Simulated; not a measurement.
# Bi2YbMg2, a composed functional: a self-consistent calculation at fixed positions

Program: an electronic-structure code (development build), plane waves with its own PAW datasets. The cell is a crystal's, with a point defect. It was generated, and needn't be a real material.

## Input

Lengths are in Å, energies in eV and positions fractional. Keys for the starting density, mixing and convergence are left out.

```yaml
crystal:
  lattice:
    - [2.500027, 4.088935, -0.036609]
    - [-2.357294, 4.006528, -0.002341]
    - [-0.055439, -0.03638, 7.810455]
  atoms:
    - { symbol: Bi, position: [0.910575, 0.029428, 0.0096] }
    - { symbol: Bi, position: [0.703615, 0.625211, 0.253078] }
    - { symbol: Yb, position: [0.303803, 0.340538, 0.761281] }
    - { symbol: Mg, position: [0.681456, 0.610897, 0.590569] }
    - { symbol: Mg, position: [0.36777, 0.384957, 0.394987] }
kpoints:
  mp_grid: { grid: [4, 5, 3], shift: [0.5, 0.0, 0.0] }
magnetization:
  spin_polarized: false
scf:
  occupations: { method: fermi_dirac }
  lower_state_search: "off"
hamiltonian:
  pseudopotentials: { kind: paw }
  xc: { exchange: { rpw86: 0.56, rpbe: 0.44 }, correlation: vwn5 }
basis:
  ecutwfc: 420
```

## Result

- Free energy: -42907.3519 eV per cell, -8581.4704 eV per atom (its zero depends on the PAW datasets)
- Energy extrapolated to zero smearing: -42907.2893 eV per cell
- Valence electrons: 74
- k-points at the start of the run: 30
- Spin: not polarised

Electrons near each atom are the smooth valence density's integral over a sphere (radii in Å: Bi 1.40, Yb 1.40, Mg 1.40). The spheres may overlap, only waves up to 11 Å⁻¹ are summed, and the values aren't ionic charges.

| Atom | Electrons |
|---|---|
| Bi 1 | 12.91 |
| Bi 2 | 13.03 |
| Yb 3 | 22.09 |
| Mg 4 | 9.12 |
| Mg 5 | 9.07 |

Long-wave Fourier components of the smooth valence density, as its integral over the cell times exp(-iG·r), in electrons:

| h k l | d, Å | Re | Im |
|---|---|---|---|
| 0 0 1 | 7.810 | -0.46 | 7.35 |
| 1 0 0 | 4.228 | -9.40 | -0.96 |
| 0 1 0 | 4.101 | -19.6 | -10.8 |
| 1 1 0 | 4.046 | -8.90 | 9.93 |
| 0 0 2 | 3.905 | -13.2 | 2.29 |
| 1 0 -1 | 3.744 | -4.84 | 4.74 |
| 1 0 1 | 3.692 | 34.0 | -0.06 |
| 0 1 1 | 3.642 | 34.6 | -6.34 |
| 0 1 -1 | 3.620 | 2.24 | 0.19 |
| 1 1 -1 | 3.606 | 23.4 | 13.1 |
| 1 1 1 | 3.579 | -4.02 | -3.51 |
| 1 0 -2 | 2.893 | -1.63 | 16.6 |
| 1 0 2 | 2.845 | 24.0 | 9.60 |
| 0 1 2 | 2.838 | 27.5 | 4.87 |

This state isn't known to be the ground state.
